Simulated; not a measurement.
# BiO8Be2Ag, r2SCAN: a self-consistent calculation at fixed positions

Program: an electronic-structure code (development build), plane waves with its own PAW datasets. The cell is a known structure type with other elements put in, then strained and with its atoms displaced. It was generated, and needn't be a real material.

## Input

Lengths are in Å, energies in eV and positions fractional. Keys for the starting density, mixing and convergence are left out.

```yaml
crystal:
  lattice:
    - [-0.085216, 5.020666, -0.010472]
    - [4.882218, -0.085216, 0.072232]
    - [2.314271, 2.479936, -5.964852]
  atoms:
    - { symbol: Bi, position: [0.50065, 0.474701, 0.022086] }
    - { symbol: O, position: [0.184425, 0.360802, 0.845781] }
    - { symbol: O, position: [0.654299, 0.046366, 0.138441] }
    - { symbol: O, position: [0.926958, 0.838037, 0.874597] }
    - { symbol: O, position: [0.187153, 0.799273, 0.166868] }
    - { symbol: Be, position: [0.011541, 0.014362, 0.001136] }
    - { symbol: O, position: [0.741372, 0.42604, 0.6454] }
    - { symbol: O, position: [0.59167, 0.394643, 0.335541] }
    - { symbol: O, position: [0.556803, 0.924819, 0.679493] }
    - { symbol: O, position: [0.084906, 0.221644, 0.315753] }
    - { symbol: Ag, position: [0.244096, 0.745011, 0.480882] }
    - { symbol: Be, position: [0.735109, 0.249103, 0.505039] }
kpoints:
  mp_grid: { grid: [4, 4, 3], shift: [0.0, 0.5, 0.5] }
magnetization:
  spin_polarized: false
scf:
  occupations: { method: fermi_dirac }
  lower_state_search: "off"
hamiltonian:
  pseudopotentials: { kind: paw }
  xc: r2scan
basis:
  ecutwfc: 500
```

## Result

- Free energy: -24733.2593 eV per cell, -2061.1049 eV per atom (its zero depends on the PAW datasets)
- Energy extrapolated to zero smearing: -24733.0400 eV per cell
- Valence electrons: 86
- k-points at the start of the run: 24
- Spin: not polarised

Electrons near each atom are the smooth valence density's integral over a sphere (radii in Å: Bi 1.40, O 0.95, Be 1.31, Ag 1.40). The spheres may overlap, only waves up to 11 Å⁻¹ are summed, and the values aren't ionic charges.

| Atom | Electrons |
|---|---|
| Bi 1 | 12.46 |
| O 2 | 5.45 |
| O 3 | 5.46 |
| O 4 | 5.48 |
| O 5 | 5.45 |
| Be 6 | 3.85 |
| O 7 | 5.50 |
| O 8 | 5.52 |
| O 9 | 5.41 |
| O 10 | 5.44 |
| Ag 11 | 17.62 |
| Be 12 | 4.71 |

Long-wave Fourier components of the smooth valence density, as its integral over the cell times exp(-iG·r), in electrons:

| h k l | d, Å | Re | Im |
|---|---|---|---|
| 0 0 1 | 5.994 | -2.10 | -4.60 |
| 1 0 1 | 4.635 | -10.0 | 11.2 |
| 1 0 0 | 4.624 | -8.43 | -10.2 |
| 0 1 0 | 4.565 | -7.25 | 8.19 |
| 0 1 1 | 4.474 | -4.98 | -10.7 |
| 1 -1 0 | 3.560 | -6.60 | -1.73 |
| 1 1 1 | 3.439 | -7.29 | -2.40 |
| 0 1 -1 | 3.136 | 1.24 | -6.66 |
| 1 0 2 | 3.131 | 4.15 | 1.29 |
| 1 0 -1 | 3.121 | 2.90 | 6.26 |
| 1 -1 1 | 3.092 | 19.4 | 4.09 |
| 0 1 2 | 3.049 | -4.45 | 7.94 |
| 1 -1 -1 | 3.030 | 23.9 | -0.56 |
| 1 1 0 | 3.007 | 21.1 | 4.14 |

This state isn't known to be the ground state.
